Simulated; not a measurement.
# O6W2, PBEsol with spin-orbit coupling: a self-consistent calculation at fixed positions

Program: an electronic-structure code (development build), plane waves with its own PAW datasets. The cell is strained, with displaced atoms. It was generated, and needn't be a real material.

## Input

Lengths are in Å, energies in eV and positions fractional. Keys for the starting density, mixing and convergence are left out.

```yaml
crystal:
  lattice:
    - [5.65624308, -0.05197425, 0.02673994]
    - [-0.05197425, 5.55997803, -0.07003149]
    - [0.01801746, -0.04718747, 3.82554489]
  atoms:
    - { symbol: O, position: [0.24926588, 0.25088381, 0.48254989] }
    - { symbol: O, position: [0.75206668, 0.74255059, 0.52090524] }
    - { symbol: W, position: [0.2466355, 0.2494364, 0.92336125] }
    - { symbol: W, position: [0.74749588, 0.74533358, 0.06868574] }
    - { symbol: O, position: [0.00011902, 0.00511026, 0.00539166] }
    - { symbol: O, position: [0.50758899, 0.00599157, 0.00192497] }
    - { symbol: O, position: [0.49862882, 0.50451925, 0.99956598] }
    - { symbol: O, position: [0.00186658, 0.49689594, 0.00431188] }
kpoints:
  mp_grid: { grid: [3, 3, 5], shift: [0.0, 0.0, 0.0] }
magnetization:
  noncollinear: true
  spin_orbit: true
scf:
  occupations: { method: fermi_dirac }
hamiltonian:
  pseudopotentials: { kind: paw_fr }
  xc: pbesol
basis:
  ecutwfc: 420
```

## Result

- Free energy: -23927.2355 eV per cell, -2990.9044 eV per atom (its zero depends on the PAW datasets)
- Energy extrapolated to zero smearing: -23927.2256 eV per cell
- Valence electrons: 64
- k-points at the start of the run: 23
- Spin: spinor wavefunctions, with every site's spin moment under 0.01 μB

Electrons near each atom are the smooth valence density's integral over a sphere (radii in Å: O 0.95, W 1.40). The spheres may overlap, only waves up to 11 Å⁻¹ are summed, and the values aren't ionic charges.

| Atom | Electrons |
|---|---|
| O 1 | 5.86 |
| O 2 | 5.82 |
| W 3 | 13.33 |
| W 4 | 13.18 |
| O 5 | 5.67 |
| O 6 | 5.62 |
| O 7 | 5.69 |
| O 8 | 5.65 |

Long-wave Fourier components of the smooth valence density, as its integral over the cell times exp(-iG·r), in electrons:

| h k l | d, Å | Re | Im |
|---|---|---|---|
| 1 0 0 | 5.655 | 0.16 | 0.16 |
| 0 1 0 | 5.558 | -0.56 | -0.34 |
| 1 -1 0 | 4.001 | 28.2 | 0.36 |
| 1 1 0 | 3.928 | -27.9 | -0.69 |
| 0 0 1 | 3.825 | 25.9 | 0.15 |
| 0 1 -1 | 3.188 | -5.54 | -0.09 |
| 1 0 1 | 3.182 | 5.55 | 0.18 |
| 1 0 -1 | 3.155 | -5.60 | 0.38 |
| 0 1 1 | 3.115 | 5.53 | -0.13 |
| 2 0 0 | 2.828 | -4.65 | -0.90 |
| 1 -1 1 | 2.799 | 3.21 | 1.13 |
| 0 2 0 | 2.779 | -4.52 | -1.46 |
| 1 1 -1 | 2.756 | -3.08 | 0.16 |
| 1 -1 -1 | 2.732 | 3.16 | 0.27 |

This state isn't known to be the ground state.
